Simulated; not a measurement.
# Cr2Te6, PBE: a self-consistent calculation at fixed positions

Program: an electronic-structure code (development build), plane waves with its own PAW datasets. The cell is a known structure type with other elements put in, at an estimated volume. It was generated, and needn't be a real material.

## Input

Lengths are in Å, energies in eV and positions fractional. Keys for the starting density, mixing and convergence are left out.

```yaml
crystal:
  lattice:
    - [3.220172, 5.577494, 0.0]
    - [-3.220172, 5.577494, 0.0]
    - [0.0, -3.718329, 6.07224]
  atoms:
    - { symbol: Cr, position: [0.0, 0.0, 0.0] }
    - { symbol: Cr, position: [0.5, 0.5, 0.5] }
    - { symbol: Te, position: [0.908, 0.592, 0.75] }
    - { symbol: Te, position: [0.25, 0.908, 0.75] }
    - { symbol: Te, position: [0.592, 0.25, 0.75] }
    - { symbol: Te, position: [0.092, 0.408, 0.25] }
    - { symbol: Te, position: [0.75, 0.092, 0.25] }
    - { symbol: Te, position: [0.408, 0.75, 0.25] }
kpoints:
  mp_grid: { grid: [4, 4, 3], shift: [0.5, 0.5, 0.0] }
magnetization:
  spin_polarized: false
scf:
  occupations: { method: fermi_dirac }
  lower_state_search: "off"
hamiltonian:
  pseudopotentials: { kind: paw }
  xc: pbe
basis:
  ecutwfc: 420
```

## Result

- Free energy: -48633.9903 eV per cell, -6079.2488 eV per atom (its zero depends on the PAW datasets)
- Energy extrapolated to zero smearing: -48633.8163 eV per cell
- Valence electrons: 124
- k-points at the start of the run: 16
- Spin: not polarised

Electrons near each atom are the smooth valence density's integral over a sphere (radii in Å: Cr 1.40, Te 1.40). The spheres may overlap, only waves up to 11 Å⁻¹ are summed, and the values aren't ionic charges.

| Atom | Electrons |
|---|---|
| Cr 1 | 13.55 |
| Cr 2 | 13.55 |
| Te 3 | 14.04 |
| Te 4 | 14.04 |
| Te 5 | 14.04 |
| Te 6 | 14.04 |
| Te 7 | 14.04 |
| Te 8 | 14.04 |

Long-wave Fourier components of the smooth valence density, as its integral over the cell times exp(-iG·r), in electrons:

| h k l | d, Å | Re | Im |
|---|---|---|---|
| 0 1 -1 | 4.757 | 25.7 | 0.00 |
| 1 1 0 | 4.757 | 25.7 | 0.00 |
| 1 0 -1 | 4.757 | 25.7 | 0.00 |
| 0 1 1 | 3.528 | 18.7 | 0.00 |
| 1 0 1 | 3.528 | 18.7 | 0.00 |
| 1 1 -2 | 3.528 | 18.7 | 0.00 |
| 1 2 -1 | 3.220 | -10.0 | 0.00 |
| 1 -1 0 | 3.220 | -10.0 | 0.00 |
| 2 1 -1 | 3.220 | -10.0 | 0.00 |
| 0 0 2 | 3.036 | -37.8 | 0.00 |
| 1 2 0 | 2.845 | 46.1 | 0.00 |
| 1 2 -2 | 2.845 | -46.1 | 0.00 |
| 1 -1 1 | 2.845 | 46.1 | 0.00 |
| 1 -1 -1 | 2.845 | -46.1 | 0.00 |

This state isn't known to be the ground state.
